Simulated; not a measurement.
# O8Tb4, RPBE: a self-consistent calculation at fixed positions

Program: an electronic-structure code (development build), plane waves with its own PAW datasets. The cell is a known structure type with other elements put in, at an estimated volume. It was generated, and needn't be a real material.

## Input

Lengths are in Å, energies in eV and positions fractional. Keys for the starting density, mixing and convergence are left out.

```yaml
crystal:
  lattice:
    - [6.1033723, 0.0, 0.0]
    - [0.0, 6.17622183, 0.0]
    - [-2.96411721, 0.0, 5.42756051]
  atoms:
    - { symbol: O, position: [0.453, 0.402, 0.256] }
    - { symbol: O, position: [0.547, 0.902, 0.244] }
    - { symbol: O, position: [0.547, 0.598, 0.744] }
    - { symbol: O, position: [0.453, 0.098, 0.756] }
    - { symbol: Tb, position: [0.238, 0.1286, 0.9848] }
    - { symbol: Tb, position: [0.762, 0.6286, 0.5152] }
    - { symbol: Tb, position: [0.762, 0.8714, 0.0152] }
    - { symbol: Tb, position: [0.238, 0.3714, 0.4848] }
    - { symbol: O, position: [0.994, 0.165, 0.172] }
    - { symbol: O, position: [0.006, 0.665, 0.328] }
    - { symbol: O, position: [0.006, 0.835, 0.828] }
    - { symbol: O, position: [0.994, 0.335, 0.672] }
kpoints:
  mp_grid: { grid: [4, 3, 4], shift: [0.5, 0.0, 0.5] }
magnetization:
  spin_polarized: false
scf:
  occupations: { method: fermi_dirac }
  lower_state_search: "off"
hamiltonian:
  pseudopotentials: { kind: paw }
  xc: rpbe
basis:
  ecutwfc: 420
```

## Result

- Free energy: -44363.3974 eV per cell, -3696.9498 eV per atom (its zero depends on the PAW datasets)
- Energy extrapolated to zero smearing: -44362.1425 eV per cell
- Valence electrons: 124
- k-points at the start of the run: 16
- Spin: not polarised

Electrons near each atom are the smooth valence density's integral over a sphere (radii in Å: O 0.95, Tb 1.40). The spheres may overlap, only waves up to 11 Å⁻¹ are summed, and the values aren't ionic charges.

| Atom | Electrons |
|---|---|
| O 1 | 5.54 |
| O 2 | 5.54 |
| O 3 | 5.54 |
| O 4 | 5.54 |
| Tb 5 | 16.97 |
| Tb 6 | 16.97 |
| Tb 7 | 16.97 |
| Tb 8 | 16.97 |
| O 9 | 5.60 |
| O 10 | 5.60 |
| O 11 | 5.60 |
| O 12 | 5.60 |

Long-wave Fourier components of the smooth valence density, as the integral over the cell of the density times exp(-iG·r), in electrons:

| h k l | d, Å | Re | Im |
|---|---|---|---|
| 1 0 0 | 5.357 | 5.65 | 0.00 |
| 0 1 1 | 4.077 | 44.0 | 0.00 |
| 0 1 -1 | 4.077 | 44.0 | 0.00 |
| 1 1 0 | 4.047 | -42.8 | 0.00 |
| 1 -1 0 | 4.047 | 42.8 | 0.00 |
| 1 1 -1 | 4.015 | -1.71 | 0.00 |
| 1 -1 -1 | 4.015 | -1.71 | 0.00 |
| 1 0 -2 | 3.091 | 0.91 | 0.00 |
| 0 2 0 | 3.088 | -4.92 | 0.00 |
| 1 1 1 | 2.795 | 13.1 | 0.00 |
| 1 -1 1 | 2.795 | 13.1 | 0.00 |
| 1 1 -2 | 2.764 | -15.6 | 0.00 |
| 1 -1 -2 | 2.764 | 15.6 | 0.00 |
| 2 1 -1 | 2.736 | -18.0 | 0.00 |

This state isn't known to be the ground state. Spin polarisation was switched off, and a magnetic state may lie much lower.
